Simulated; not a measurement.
# O6Mn2Ni2, a composed functional: a self-consistent calculation at fixed positions

Program: an electronic-structure code (development build), plane waves with its own PAW datasets. The cell is a known structure type with other elements put in, then strained and with its atoms displaced. It was generated, and needn't be a real material.

## Input

Lengths are in Å, energies in eV and positions fractional. Keys for the starting density, mixing and convergence are left out.

```yaml
crystal:
  lattice:
    - [2.393206, -4.60014, 0.065472]
    - [0.014804, 2.995268, -4.232021]
    - [3.091191, 4.545149, -0.122404]
  atoms:
    - { symbol: O, position: [0.487342, 0.843935, 0.597074] }
    - { symbol: O, position: [0.204115, 0.069425, 0.701094] }
    - { symbol: O, position: [0.986095, 0.540143, 0.671593] }
    - { symbol: O, position: [0.491244, 0.241397, 0.356799] }
    - { symbol: O, position: [0.801673, 0.932298, 0.325257] }
    - { symbol: O, position: [0.105301, 0.487379, 0.323275] }
    - { symbol: Mn, position: [0.105701, 0.840685, 0.351203] }
    - { symbol: Mn, position: [0.883528, 0.17528, 0.567534] }
    - { symbol: Ni, position: [0.307216, 0.612484, 0.084674] }
    - { symbol: Ni, position: [0.626234, 0.298498, 0.981951] }
kpoints:
  mp_grid: { grid: [4, 4, 4], shift: [0.5, 0.0, 0.0] }
magnetization:
  spin_polarized: false
scf:
  occupations: { method: gaussian, width: 0.0205 }
  lower_state_search: "off"
hamiltonian:
  pseudopotentials: { kind: paw }
  xc:
    exchange: { pbe: { weight: 1.0, kappa: 1.064, mu: 0.1158 } }
    correlation: pbesol
basis:
  ecutwfc: 420
```

## Result

- Free energy: -22688.8121 eV per cell, -2268.8812 eV per atom (its zero depends on the PAW datasets)
- Energy extrapolated to zero smearing: -22688.8112 eV per cell
- Valence electrons: 102
- k-points at the start of the run: 32
- Spin: not polarised

Electrons near each atom are the smooth valence density's integral over a sphere (radii in Å: O 0.95, Mn 1.40, Ni 1.38). The spheres may overlap, only waves up to 11 Å⁻¹ are summed, and the values aren't ionic charges.

| Atom | Electrons |
|---|---|
| O 1 | 5.62 |
| O 2 | 5.58 |
| O 3 | 5.60 |
| O 4 | 5.57 |
| O 5 | 5.60 |
| O 6 | 5.78 |
| Mn 7 | 16.09 |
| Mn 8 | 16.38 |
| Ni 9 | 17.81 |
| Ni 10 | 17.15 |

Long-wave Fourier components of the smooth valence density, as its integral over the cell times exp(-iG·r), in electrons:

| h k l | d, Å | Re | Im |
|---|---|---|---|
| 0 0 1 | 4.565 | -6.10 | -11.8 |
| 1 -1 -1 | 4.308 | -3.93 | -4.81 |
| 1 0 0 | 4.235 | 4.36 | -6.27 |
| 0 1 0 | 4.172 | -1.97 | -5.31 |
| 0 1 1 | 3.767 | -9.21 | 0.93 |
| 1 -1 0 | 3.756 | -20.7 | 1.04 |
| 1 0 -1 | 3.683 | -14.5 | -2.87 |
| 1 -1 -2 | 2.743 | -39.1 | -1.85 |
| 1 0 1 | 2.734 | -32.4 | -3.19 |
| 0 1 -1 | 2.669 | -32.5 | -6.54 |
| 2 -1 -1 | 2.592 | 27.2 | 5.41 |
| 1 -2 -1 | 2.591 | 36.9 | -6.82 |
| 1 1 0 | 2.535 | 28.8 | 14.6 |
| 0 1 2 | 2.360 | -4.90 | -4.92 |

This state isn't known to be the ground state.
